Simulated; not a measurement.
# BaSnAg2S4, r2SCAN: a self-consistent calculation at fixed positions

Program: an electronic-structure code (development build), plane waves with its own PAW datasets. The cell matches entry 1509717 of the Crystallography Open Database, at 0.972 times its volume per atom.

## Input

Lengths are in Å, energies in eV and positions fractional. Keys for the starting density, mixing and convergence are left out.

```yaml
crystal:
  lattice:
    - [-3.530173, 4.020544, 3.39495]
    - [3.530173, -4.020544, 3.39495]
    - [3.530173, 4.020544, -3.39495]
  atoms:
    - { symbol: Ba, position: [0.0, 0.0, 0.0] }
    - { symbol: Sn, position: [0.5, 0.0, 0.5] }
    - { symbol: Ag, position: [0.2041, 0.5, 0.7041] }
    - { symbol: Ag, position: [0.7959, 0.5, 0.2959] }
    - { symbol: S, position: [0.5335, 0.3959, 0.5262] }
    - { symbol: S, position: [0.8697, 0.0073, 0.4738] }
    - { symbol: S, position: [0.4665, 0.9927, 0.8624] }
    - { symbol: S, position: [0.1303, 0.6041, 0.1376] }
kpoints:
  mp_grid: { grid: [4, 4, 4], shift: [0.5, 0.5, 0.5] }
magnetization:
  spin_polarized: false
scf:
  occupations: { method: fermi_dirac, width: 0.0495 }
  lower_state_search: "off"
hamiltonian:
  pseudopotentials: { kind: paw }
  xc: r2scan
basis:
  ecutwfc: 500
```

## Result

- Free energy: -30841.5936 eV per cell, -3855.1992 eV per atom (its zero depends on the PAW datasets)
- Energy extrapolated to zero smearing: -30841.5936 eV per cell
- Valence electrons: 86
- k-points at the start of the run: 17
- Spin: not polarised

Electrons near each atom are the smooth valence density's integral over a sphere (radii in Å: Ba 1.40, Sn 1.40, Ag 1.40, S 1.32). The spheres may overlap, only waves up to 11 Å⁻¹ are summed, and the values aren't ionic charges.

| Atom | Electrons |
|---|---|
| Ba 1 | 7.32 |
| Sn 2 | 12.48 |
| Ag 3 | 18.06 |
| Ag 4 | 18.06 |
| S 5 | 5.43 |
| S 6 | 5.43 |
| S 7 | 5.43 |
| S 8 | 5.43 |

Long-wave Fourier components of the smooth valence density, as its integral over the cell times exp(-iG·r), in electrons:

| h k l | d, Å | Re | Im |
|---|---|---|---|
| 0 0 1 | 5.306 | -17.2 | 0.00 |
| 1 -1 0 | 5.306 | -17.2 | 0.00 |
| 0 1 -1 | 5.188 | 1.99 | 0.00 |
| 1 0 0 | 5.188 | 1.99 | 0.00 |
| 0 1 0 | 4.894 | -13.2 | 0.00 |
| 1 0 -1 | 4.894 | -13.2 | 0.00 |
| 1 -1 1 | 4.021 | -17.8 | 0.00 |
| 1 -1 -1 | 3.530 | 31.3 | 0.00 |
| 1 1 -1 | 3.395 | 30.0 | 0.00 |
| 0 1 -2 | 3.107 | 33.0 | -8.69 |
| 1 0 1 | 3.107 | 33.0 | -8.69 |
| 1 -2 1 | 3.107 | 33.0 | -8.69 |
| 2 -1 0 | 3.107 | 33.0 | 8.69 |
| 0 1 1 | 2.918 | 3.56 | 5.52 |

This state isn't known to be the ground state.
